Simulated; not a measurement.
# I6Au2, PBE: a self-consistent calculation at fixed positions

Program: an electronic-structure code (development build), plane waves with its own PAW datasets. The cell is a known structure type with other elements put in, at an estimated volume. It was generated, and needn't be a real material.

## Input

Lengths are in Å, energies in eV and positions fractional. Keys for the starting density, mixing and convergence are left out.

```yaml
crystal:
  lattice:
    - [6.784055, 0.0, 0.0]
    - [0.0, 6.784055, 0.0]
    - [0.0, 0.0, 6.784055]
  atoms:
    - { symbol: I, position: [0.25, 0.0, 0.5] }
    - { symbol: I, position: [0.5, 0.75, 0.0] }
    - { symbol: I, position: [0.75, 0.0, 0.5] }
    - { symbol: I, position: [0.5, 0.25, 0.0] }
    - { symbol: I, position: [0.0, 0.5, 0.75] }
    - { symbol: I, position: [0.0, 0.5, 0.25] }
    - { symbol: Au, position: [0.0, 0.0, 0.0] }
    - { symbol: Au, position: [0.5, 0.5, 0.5] }
kpoints:
  mp_grid: { grid: [3, 3, 3], shift: [0.5, 0.5, 0.5] }
magnetization:
  spin_polarized: false
scf:
  occupations: { method: fermi_dirac, width: 0.0155 }
  lower_state_search: "off"
hamiltonian:
  pseudopotentials: { kind: paw }
  xc: pbe
basis:
  ecutwfc: 420
```

## Result

- Free energy: -71371.2546 eV per cell, -8921.4068 eV per atom (its zero depends on the PAW datasets)
- Energy extrapolated to zero smearing: -71371.2546 eV per cell
- Valence electrons: 140
- k-points at the start of the run: 4
- Spin: not polarised

Electrons near each atom are the smooth valence density's integral over a sphere (radii in Å: I 1.40, Au 1.40). The spheres may overlap, only waves up to 11 Å⁻¹ are summed, and the values aren't ionic charges.

| Atom | Electrons |
|---|---|
| I 1 | 14.89 |
| I 2 | 14.89 |
| I 3 | 14.89 |
| I 4 | 14.89 |
| I 5 | 14.89 |
| I 6 | 14.89 |
| Au 7 | 17.43 |
| Au 8 | 17.43 |

Long-wave Fourier components of the smooth valence density, as its integral over the cell times exp(-iG·r), in electrons:

| h k l | d, Å | Re | Im |
|---|---|---|---|
| 0 1 1 | 4.797 | 3.98 | 0.00 |
| 0 1 -1 | 4.797 | 3.98 | 0.00 |
| 1 0 1 | 4.797 | 3.98 | 0.00 |
| 1 0 -1 | 4.797 | 3.98 | 0.00 |
| 1 1 0 | 4.797 | 3.98 | 0.00 |
| 1 -1 0 | 4.797 | 3.98 | 0.00 |
| 0 0 2 | 3.392 | 47.4 | 0.00 |
| 0 2 0 | 3.392 | 47.4 | 0.00 |
| 2 0 0 | 3.392 | 47.4 | 0.00 |
| 0 1 2 | 3.034 | 40.7 | 0.00 |
| 0 1 -2 | 3.034 | 40.7 | 0.00 |
| 0 2 1 | 3.034 | -40.7 | 0.00 |
| 0 2 -1 | 3.034 | -40.7 | 0.00 |
| 1 0 2 | 3.034 | -40.7 | 0.00 |

This state isn't known to be the ground state.
